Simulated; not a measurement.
# TbGe2Co2, RPBE: a self-consistent calculation at fixed positions

Program: an electronic-structure code (development build), plane waves with its own PAW datasets. The cell matches entry 1006160 of the Crystallography Open Database, at 0.981 times its volume per atom.

## Input

Lengths are in Å, energies in eV and positions fractional. Keys for the starting density, mixing and convergence are left out.

```yaml
crystal:
  lattice:
    - [0.0, 3.95416, 0.0]
    - [3.95416, 0.0, 0.0]
    - [1.97708, 1.97708, -5.017977]
  atoms:
    - { symbol: Tb, position: [0.0, 0.0, 0.0] }
    - { symbol: Ge, position: [0.3725, 0.3725, 0.255] }
    - { symbol: Ge, position: [0.6275, 0.6275, 0.745] }
    - { symbol: Co, position: [0.75, 0.25, 0.5] }
    - { symbol: Co, position: [0.25, 0.75, 0.5] }
kpoints:
  mp_grid: { grid: [5, 5, 4], shift: [0.0, 0.0, 0.5] }
magnetization:
  spin_polarized: false
scf:
  occupations: { method: fermi_dirac }
  lower_state_search: "off"
hamiltonian:
  pseudopotentials: { kind: paw }
  xc: rpbe
basis:
  ecutwfc: 420
```

## Result

- Free energy: -28815.8961 eV per cell, -5763.1792 eV per atom (its zero depends on the PAW datasets)
- Energy extrapolated to zero smearing: -28815.4538 eV per cell
- Valence electrons: 81
- k-points at the start of the run: 30
- Spin: not polarised

Electrons near each atom are the smooth valence density's integral over a sphere (radii in Å: Tb 1.40, Ge 1.40, Co 1.39). The spheres may overlap, only waves up to 11 Å⁻¹ are summed, and the values aren't ionic charges.

| Atom | Electrons |
|---|---|
| Tb 1 | 16.99 |
| Ge 2 | 13.40 |
| Ge 3 | 13.40 |
| Co 4 | 16.92 |
| Co 5 | 16.92 |

Long-wave Fourier components of the smooth valence density, as its integral over the cell times exp(-iG·r), in electrons:

| h k l | d, Å | Re | Im |
|---|---|---|---|
| 0 0 1 | 5.018 | -15.6 | 0.00 |
| 0 1 0 | 3.679 | -1.58 | 0.00 |
| 0 1 1 | 3.679 | -1.58 | 0.00 |
| 1 0 0 | 3.679 | -1.58 | 0.00 |
| 1 0 1 | 3.679 | -1.58 | 0.00 |
| 1 1 1 | 2.796 | 5.21 | 0.00 |
| 1 -1 0 | 2.796 | 5.21 | 0.00 |
| 0 1 -1 | 2.554 | 23.1 | 0.00 |
| 1 0 -1 | 2.554 | 23.1 | 0.00 |
| 0 1 2 | 2.554 | 23.1 | 0.00 |
| 1 0 2 | 2.554 | 23.1 | 0.00 |
| 0 0 2 | 2.509 | 15.2 | 0.00 |
| 1 1 0 | 2.442 | 31.5 | 0.00 |
| 1 1 2 | 2.442 | 31.5 | 0.00 |

This state isn't known to be the ground state.
